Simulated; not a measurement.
# CN, B3LYP: a self-consistent calculation at fixed positions

Program: an electronic-structure code (development build), plane waves with its own PAW datasets. The system is an isolated atom, molecule or cluster in a periodic box.

## Input

Lengths are in Å, energies in eV and positions fractional. Keys for the starting density, mixing and convergence are left out.

```yaml
crystal:
  lattice:
    - [12.063488, 0.0, 0.0]
    - [0.0, 11.282503, 0.0]
    - [0.0, 0.0, 11.048918]
  atoms:
    - { symbol: C, position: [0.537749976, 0.485177459, 0.470520609], spin: 1.0 }
    - { symbol: "N", position: [0.462250024, 0.514822541, 0.529479391] }
kpoints:
  mp_grid: { grid: [1, 1, 1], shift: [0, 0, 0] }
magnetization:
  spin_polarized: true
scf:
  occupations: { method: fermi_dirac }
hamiltonian:
  pseudopotentials: { kind: paw }
  xc: b3lyp
basis:
  ecutwfc: 420
```

## Result

- Free energy: -633.2704 eV per cell, -316.6352 eV per atom (its zero depends on the PAW datasets)
- Energy extrapolated to zero smearing: -633.2704 eV per cell
- Valence electrons: 9
- k-points at the start of the run: 1
- Spin: collinear
- Total spin moment of the cell: about 1.0 μB

Electrons near each atom are the smooth valence density's integral over a sphere (radii in Å: C 1.06, N 1.02). The spheres may overlap, only waves up to 11 Å⁻¹ are summed, and the values aren't ionic charges. The spin moments are the program's own, from other spheres that don't overlap.

| Atom | Electrons | Spin moment, μB |
|---|---|---|
| C 1 | 4.27 | 0.22 |
| N 2 | 5.13 | 0.09 |

Long-wave Fourier components of the smooth valence density, as its integral over the cell times exp(-iG·r), in electrons:

| h k l | d, Å | Re | Im |
|---|---|---|---|
| 1 0 0 | 12.063 | -8.46 | -0.35 |
| 0 1 0 | 11.283 | -8.62 | 0.14 |
| 0 0 1 | 11.049 | -8.50 | 0.27 |
| 1 1 0 | 8.240 | 8.29 | 0.21 |
| 1 -1 0 | 8.240 | 7.93 | 0.47 |
| 1 0 1 | 8.148 | 8.35 | 0.08 |
| 1 0 -1 | 8.148 | 7.65 | 0.59 |
| 0 1 1 | 7.894 | 8.01 | -0.40 |
| 0 1 -1 | 7.894 | 8.28 | 0.13 |
| 1 1 1 | 6.606 | -8.04 | 0.06 |
| 1 1 -1 | 6.606 | -7.63 | -0.46 |
| 1 -1 1 | 6.606 | -7.97 | -0.21 |
| 1 -1 -1 | 6.606 | -7.04 | -0.70 |
| 2 0 0 | 6.032 | 7.03 | 0.65 |

This state isn't known to be the ground state.
